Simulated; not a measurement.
# Rh6Mo2, PBE: a self-consistent calculation at fixed positions

Program: an electronic-structure code (development build), plane waves with its own PAW datasets. The cell is a known structure type with other elements put in, at an estimated volume. It was generated, and needn't be a real material.

## Input

Lengths are in Å, energies in eV and positions fractional. Keys for the starting density, mixing and convergence are left out.

```yaml
crystal:
  lattice:
    - [2.711953, 4.697239, 0.0]
    - [-2.711953, 4.697239, 0.0]
    - [0.0, 0.0, 4.334577]
  atoms:
    - { symbol: Rh, position: [0.833, 0.833, 0.25] }
    - { symbol: Rh, position: [0.167, 0.666, 0.75] }
    - { symbol: Rh, position: [0.334, 0.833, 0.25] }
    - { symbol: Rh, position: [0.167, 0.167, 0.75] }
    - { symbol: Rh, position: [0.833, 0.334, 0.25] }
    - { symbol: Rh, position: [0.666, 0.167, 0.75] }
    - { symbol: Mo, position: [0.3333, 0.3334, 0.25] }
    - { symbol: Mo, position: [0.6666, 0.6667, 0.75] }
kpoints:
  mp_grid: { grid: [4, 4, 4], shift: [0.0, 0.0, 0.0] }
magnetization:
  spin_polarized: false
scf:
  occupations: { method: methfessel_paxton, width: 0.0168 }
  lower_state_search: "off"
hamiltonian:
  pseudopotentials: { kind: paw }
  xc: pbe
basis:
  ecutwfc: 420
```

## Result

- Free energy: -48331.3506 eV per cell, -6041.4188 eV per atom (its zero depends on the PAW datasets)
- Energy extrapolated to zero smearing: -48331.3504 eV per cell
- Valence electrons: 130
- k-points at the start of the run: 21
- Spin: not polarised

Electrons near each atom are the smooth valence density's integral over a sphere (radii in Å: Rh 1.40, Mo 1.40). The spheres may overlap, only waves up to 11 Å⁻¹ are summed, and the values aren't ionic charges.

| Atom | Electrons |
|---|---|
| Rh 1 | 16.57 |
| Rh 2 | 16.57 |
| Rh 3 | 16.57 |
| Rh 4 | 16.57 |
| Rh 5 | 16.57 |
| Rh 6 | 16.57 |
| Mo 7 | 12.81 |
| Mo 8 | 12.81 |

Long-wave Fourier components of the smooth valence density, as its integral over the cell times exp(-iG·r), in electrons:

| h k l | d, Å | Re | Im |
|---|---|---|---|
| 0 1 0 | 4.697 | 2.95 | 0.00 |
| 1 0 0 | 4.697 | 2.95 | 0.00 |
| 1 1 0 | 4.697 | 2.96 | 0.00 |
| 0 1 1 | 3.186 | 5.44 | 0.00 |
| 0 1 -1 | 3.186 | -5.44 | 0.00 |
| 1 0 1 | 3.186 | 5.44 | 0.00 |
| 1 0 -1 | 3.186 | -5.44 | 0.00 |
| 1 1 1 | 3.186 | -5.43 | 0.00 |
| 1 1 -1 | 3.186 | 5.43 | 0.00 |
| 1 -1 0 | 2.712 | -5.80 | 0.01 |
| 1 2 0 | 2.712 | -5.80 | 0.00 |
| 2 1 0 | 2.712 | -5.80 | 0.00 |
| 0 2 0 | 2.349 | -30.5 | 0.00 |
| 2 0 0 | 2.349 | -30.5 | 0.00 |

This state isn't known to be the ground state.
